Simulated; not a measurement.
# N2Pu2, PBE: a self-consistent calculation at fixed positions

Program: an electronic-structure code (development build), plane waves with its own PAW datasets. The cell is a known structure type with other elements put in, at an estimated volume, with no exact symmetry. It was generated, and needn't be a real material.

## Input

Lengths are in Å, energies in eV and positions fractional. Keys for the starting density, mixing and convergence are left out.

```yaml
crystal:
  lattice:
    - [-0.029082, 5.26747, 5.306894]
    - [2.606455, -0.00454, 2.643446]
    - [2.607045, 2.624324, -0.005131]
  atoms:
    - { symbol: "N", position: [0.013775, 0.993002, 0.964546] }
    - { symbol: Pu, position: [0.109878, 0.253074, 0.272752], spin: 3.43, spin_axis: [-0.51864, -0.74546, -0.41869] }
    - { symbol: "N", position: [0.513775, 0.993002, 0.964546] }
    - { symbol: Pu, position: [0.609878, 0.253074, 0.272752], spin: 3.43, spin_axis: [-0.04681, 0.62035, -0.78293] }
kpoints:
  mp_grid: { grid: [3, 6, 6], shift: [0.5, 0.0, 0.0] }
magnetization:
  noncollinear: true
  spin_orbit: false
scf:
  occupations: { method: fermi_dirac }
hamiltonian:
  pseudopotentials: { kind: paw }
  xc: pbe
basis:
  ecutwfc: 420
```

## Result

The moments were held by a constraint that the input above leaves out: spin_locking {"lock_directions": true}.

- Free energy: -30915.7206 eV per cell, -7728.9302 eV per atom (its zero depends on the PAW datasets)
- Energy extrapolated to zero smearing: -30915.5773 eV per cell
- Valence electrons: 42
- k-points at the start of the run: 56
- Spin: spinor wavefunctions
- Total spin moment of the cell: about (-2.8, -0.6, -6.0) μB

Electrons near each atom are the smooth valence density's integral over a sphere (radii in Å: N 1.02, Pu 1.40). The spheres may overlap, only waves up to 11 Å⁻¹ are summed, and the values aren't ionic charges. The spin moments are the program's own, under a smooth weight round each atom that overlaps its neighbours', so an atom can show some of a neighbour's spin and they needn't add up to the total.

| Atom | Electrons | Spin moment (x, y, z), μB |
|---|---|---|
| N 1 | 4.98 | -0.07, -0.09, -0.06 |
| Pu 2 | 13.53 | -2.10, -3.00, -1.70 |
| N 3 | 4.98 | -0.01, 0.08, -0.10 |
| Pu 4 | 13.53 | -0.20, 2.49, -3.17 |

Long-wave Fourier components of the smooth valence density, as the integral over the cell of the density times exp(-iG·r), in electrons:

| h k l | d, Å | Re | Im |
|---|---|---|---|
| 2 0 0 | 3.052 | 9.92 | -16.3 |
| 0 0 1 | 3.038 | 4.77 | -13.4 |
| 0 1 0 | 3.037 | 6.80 | -14.8 |
| 2 1 1 | 3.030 | 6.63 | 15.8 |
| 2 1 0 | 2.651 | -6.15 | -2.95 |
| 2 0 1 | 2.631 | -6.19 | -0.28 |
| 0 1 1 | 2.614 | -6.15 | 3.61 |
| 4 1 1 | 1.869 | 9.20 | 0.93 |
| 2 0 -1 | 1.867 | 8.71 | 0.43 |
| 0 1 -1 | 1.866 | 9.18 | 0.04 |
| 2 -1 0 | 1.859 | 9.01 | 0.38 |
| 2 2 1 | 1.856 | 9.13 | 0.54 |
| 2 1 2 | 1.849 | 8.85 | 0.49 |
| 4 1 0 | 1.600 | 1.29 | 2.11 |

An open f shell has many self-consistent states, and a run often ends in a higher one.
